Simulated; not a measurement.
# Ce2Cu4Si4, PBE: a self-consistent calculation at fixed positions

Program: an electronic-structure code (development build), plane waves with its own PAW datasets. The cell is strained, with displaced atoms. It was generated, and needn't be a real material.

## Input

Lengths are in Å, energies in eV and positions fractional. Keys for the starting density, mixing and convergence are left out.

```yaml
crystal:
  lattice:
    - [-2.046473, 2.08981, 5.031723]
    - [4.075709, -0.011137, -0.002519]
    - [2.024198, 6.224097, -5.022202]
  atoms:
    - { symbol: Ce, position: [0.035841, 0.032147, 0.988595] }
    - { symbol: Ce, position: [0.51057, 0.959191, 0.484477] }
    - { symbol: Cu, position: [0.098596, 0.229118, 0.643965] }
    - { symbol: Cu, position: [0.596229, 0.242181, 0.118579] }
    - { symbol: Cu, position: [0.390416, 0.765204, 0.886333] }
    - { symbol: Cu, position: [0.847738, 0.70732, 0.344482] }
    - { symbol: Si, position: [0.078657, 0.363214, 0.305688] }
    - { symbol: Si, position: [0.604837, 0.375814, 0.830608] }
    - { symbol: Si, position: [0.462323, 0.713254, 0.1943] }
    - { symbol: Si, position: [0.938635, 0.654393, 0.696788] }
kpoints:
  mp_grid: { grid: [4, 5, 3], shift: [0.0, 0.5, 0.0] }
magnetization:
  spin_polarized: false
scf:
  occupations: { method: fermi_dirac }
  lower_state_search: "off"
hamiltonian:
  pseudopotentials: { kind: paw }
  xc: pbe
basis:
  ecutwfc: 420
```

## Result

- Free energy: -42198.8931 eV per cell, -4219.8893 eV per atom (its zero depends on the PAW datasets)
- Energy extrapolated to zero smearing: -42198.7090 eV per cell
- Valence electrons: 116
- k-points at the start of the run: 31
- Spin: not polarised

Electrons near each atom are the smooth valence density's integral over a sphere (radii in Å: Ce 1.40, Cu 1.40, Si 1.40). The spheres may overlap, only waves up to 11 Å⁻¹ are summed, and the values aren't ionic charges.

| Atom | Electrons |
|---|---|
| Ce 1 | 9.37 |
| Ce 2 | 9.38 |
| Cu 3 | 18.75 |
| Cu 4 | 19.03 |
| Cu 5 | 18.75 |
| Cu 6 | 18.81 |
| Si 7 | 3.37 |
| Si 8 | 3.50 |
| Si 9 | 4.08 |
| Si 10 | 3.67 |

Long-wave Fourier components of the smooth valence density, as its integral over the cell times exp(-iG·r), in electrons:

| h k l | d, Å | Re | Im |
|---|---|---|---|
| 0 0 1 | 7.677 | 6.24 | -1.66 |
| 1 0 0 | 5.225 | -3.59 | 2.34 |
| 1 0 -1 | 5.028 | -50.9 | -10.3 |
| 1 0 1 | 3.845 | 6.18 | 1.10 |
| 0 0 2 | 3.838 | 1.14 | 1.85 |
| 1 -1 -1 | 3.779 | 13.1 | -4.19 |
| 0 1 0 | 3.776 | 8.61 | 0.53 |
| 1 0 -2 | 3.618 | -7.54 | -0.84 |
| 1 -1 0 | 3.609 | -0.14 | -0.17 |
| 0 1 1 | 3.593 | 7.09 | 3.49 |
| 0 1 -1 | 3.215 | -1.33 | -5.68 |
| 1 -1 -2 | 3.207 | -6.61 | 6.06 |
| 1 -1 1 | 2.918 | -44.9 | -2.33 |
| 0 1 2 | 2.902 | -42.2 | -5.08 |

This state isn't known to be the ground state.
